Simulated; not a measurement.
# AgAlS2, PBE0: a self-consistent calculation at fixed positions

Program: an electronic-structure code (development build), plane waves with its own PAW datasets. The cell is strained, with displaced atoms. It was generated, and needn't be a real material.

## Input

Lengths are in Å, energies in eV and positions fractional. Keys for the starting density, mixing and convergence are left out.

```yaml
crystal:
  lattice:
    - [3.567814, -0.014833, -0.010872]
    - [-1.796753, 2.99931, 0.073421]
    - [-0.021247, 0.153417, 6.721453]
  atoms:
    - { symbol: Ag, position: [0.283218, 0.637929, 0.55073] }
    - { symbol: Al, position: [0.952452, 0.005106, 0.985071] }
    - { symbol: S, position: [0.319617, 0.673739, 0.181262] }
    - { symbol: S, position: [0.69599, 0.317255, 0.823663] }
kpoints:
  mp_grid: { grid: [4, 4, 2], shift: [0, 0, 0] }
magnetization:
  spin_polarized: false
scf:
  occupations: { method: methfessel_paxton, width: 0.0903 }
hamiltonian:
  pseudopotentials: { kind: paw }
  xc: pbe0
basis:
  ecutwfc: 420
```

## Result

The hybrid ran on the mesh above. Its free energy and density were then corrected to a 6×6×3 mesh, by adding the change that a PBE run showed between the two meshes.

- Free energy: -9939.0315 eV per cell, -2484.7579 eV per atom (its zero depends on the PAW datasets)
- Valence electrons: 34
- k-points at the start of the run: 20
- Spin: not polarised

Electrons near each atom are the smooth valence density's integral over a sphere (radii in Å: Ag 1.40, Al 1.40, S 1.32). The spheres may overlap, only waves up to 11 Å⁻¹ are summed, and the values aren't ionic charges.

| Atom | Electrons |
|---|---|
| Ag 1 | 17.99 |
| Al 2 | 2.71 |
| S 3 | 5.51 |
| S 4 | 5.69 |

Long-wave Fourier components of the smooth valence density, as the integral over the cell of the density times exp(-iG·r), in electrons:

| h k l | d, Å | Re | Im |
|---|---|---|---|
| 0 0 1 | 6.716 | -9.90 | 5.47 |
| 0 0 2 | 3.358 | 7.70 | -7.90 |
| 1 -1 0 | 3.075 | -11.2 | 10.7 |
| 1 0 0 | 3.053 | -4.23 | -12.2 |
| 0 1 0 | 2.990 | -10.0 | 9.51 |
| 1 -1 -1 | 2.826 | 5.74 | -6.30 |
| 1 0 1 | 2.798 | 1.65 | 10.9 |
| 0 1 1 | 2.779 | 7.69 | -11.0 |
| 1 -1 1 | 2.766 | 5.93 | -11.3 |
| 1 0 -1 | 2.760 | 2.03 | 11.8 |
| 0 1 -1 | 2.686 | 5.88 | -6.26 |
| 1 -1 -2 | 2.301 | -10.2 | 2.85 |
| 0 1 2 | 2.285 | 2.07 | 9.95 |
| 1 0 2 | 2.280 | -8.91 | -6.44 |

This state isn't known to be the ground state.
